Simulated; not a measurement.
# Sc8Ge7SiAu8, r2SCAN: a self-consistent calculation at fixed positions

Program: an electronic-structure code (development build), plane waves with its own PAW datasets. The cell is a crystal's, with a point defect. It was generated, and needn't be a real material.

## Input

Lengths are in Å, energies in eV and positions fractional. Keys for the starting density, mixing and convergence are left out.

```yaml
crystal:
  lattice:
    - [2.147877, 3.729891, -6.963731]
    - [-4.304487, 7.40891, -0.030474]
    - [2.151302, 3.675954, 6.935413]
  atoms:
    - { symbol: Sc, position: [0.547943, 0.976827, 0.534145] }
    - { symbol: Sc, position: [0.491359, 0.514327, 0.463783] }
    - { symbol: Sc, position: [0.984597, 0.982764, 0.034192] }
    - { symbol: Sc, position: [0.001071, 0.501755, 0.019091] }
    - { symbol: Sc, position: [0.243994, 0.985513, 0.708907] }
    - { symbol: Sc, position: [0.262997, 0.490619, 0.757295] }
    - { symbol: Sc, position: [0.721849, 0.03224, 0.224051] }
    - { symbol: Sc, position: [0.761244, 0.513318, 0.287536] }
    - { symbol: Ge, position: [0.018833, 0.164972, 0.3048] }
    - { symbol: Ge, position: [0.014534, 0.686646, 0.278132] }
    - { symbol: Ge, position: [0.528976, 0.167601, 0.815621] }
    - { symbol: Si, position: [0.509793, 0.67541, 0.795474] }
    - { symbol: Ge, position: [0.448888, 0.31743, 0.264952] }
    - { symbol: Ge, position: [0.396723, 0.855329, 0.189671] }
    - { symbol: Ge, position: [0.934073, 0.332752, 0.718642] }
    - { symbol: Ge, position: [0.911051, 0.838412, 0.689566] }
    - { symbol: Au, position: [0.340267, 0.143253, 0.034096] }
    - { symbol: Au, position: [0.286857, 0.691631, 0.013264] }
    - { symbol: Au, position: [0.841105, 0.168549, 0.514644] }
    - { symbol: Au, position: [0.796099, 0.681591, 0.491217] }
    - { symbol: Au, position: [0.238246, 0.299657, 0.441095] }
    - { symbol: Au, position: [0.265891, 0.810718, 0.455626] }
    - { symbol: Au, position: [0.708699, 0.328278, 0.923747] }
    - { symbol: Au, position: [0.724887, 0.841225, 0.933499] }
kpoints:
  mp_grid: { grid: [3, 3, 3], shift: [0.5, 0.0, 0.0] }
magnetization:
  spin_polarized: false
scf:
  occupations: { method: fermi_dirac, width: 0.014 }
  lower_state_search: "off"
hamiltonian:
  pseudopotentials: { kind: paw }
  xc: r2scan
basis:
  ecutwfc: 500
```

## Result

- Free energy: -153205.9155 eV per cell, -6383.5798 eV per atom (its zero depends on the PAW datasets)
- Energy extrapolated to zero smearing: -153205.9145 eV per cell
- Valence electrons: 342
- k-points at the start of the run: 14
- Spin: not polarised

Electrons near each atom are the smooth valence density's integral over a sphere (radii in Å: Sc 1.40, Ge 1.40, Si 1.40, Au 1.40). The spheres may overlap, only waves up to 11 Å⁻¹ are summed, and the values aren't ionic charges.

| Atom | Electrons |
|---|---|
| Sc 1 | 9.70 |
| Sc 2 | 9.56 |
| Sc 3 | 9.66 |
| Sc 4 | 9.42 |
| Sc 5 | 9.60 |
| Sc 6 | 9.38 |
| Sc 7 | 9.67 |
| Sc 8 | 9.60 |
| Ge 9 | 13.30 |
| Ge 10 | 13.24 |
| Ge 11 | 13.45 |
| Si 12 | 3.66 |
| Ge 13 | 13.15 |
| Ge 14 | 13.52 |
| Ge 15 | 13.09 |
| Ge 16 | 13.36 |
| Au 17 | 18.16 |
| Au 18 | 18.10 |
| Au 19 | 18.21 |
| Au 20 | 18.19 |
| Au 21 | 18.13 |
| Au 22 | 18.26 |
| Au 23 | 18.15 |
| Au 24 | 18.26 |

Long-wave Fourier components of the smooth valence density, as its integral over the cell times exp(-iG·r), in electrons:

| h k l | d, Å | Re | Im |
|---|---|---|---|
| 0 1 0 | 7.442 | 17.5 | -4.64 |
| 1 0 -1 | 6.949 | 3.03 | -4.94 |
| 1 0 0 | 6.567 | 2.47 | 2.08 |
| 1 1 0 | 6.558 | -2.16 | 9.34 |
| 0 0 1 | 6.548 | -8.72 | -13.8 |
| 0 1 1 | 6.516 | 13.1 | 4.66 |
| 1 1 -1 | 5.090 | 6.69 | 15.7 |
| 1 -1 -1 | 5.068 | -16.6 | -3.94 |
| 1 1 1 | 4.282 | -8.48 | 12.7 |
| 0 1 -1 | 4.110 | -0.24 | -2.79 |
| 1 -1 0 | 4.109 | -11.7 | -8.77 |
| 1 2 0 | 4.102 | -7.46 | -2.68 |
| 0 2 1 | 4.086 | -9.86 | 9.68 |
| 2 1 -1 | 3.942 | -10.5 | 2.37 |

This state isn't known to be the ground state.
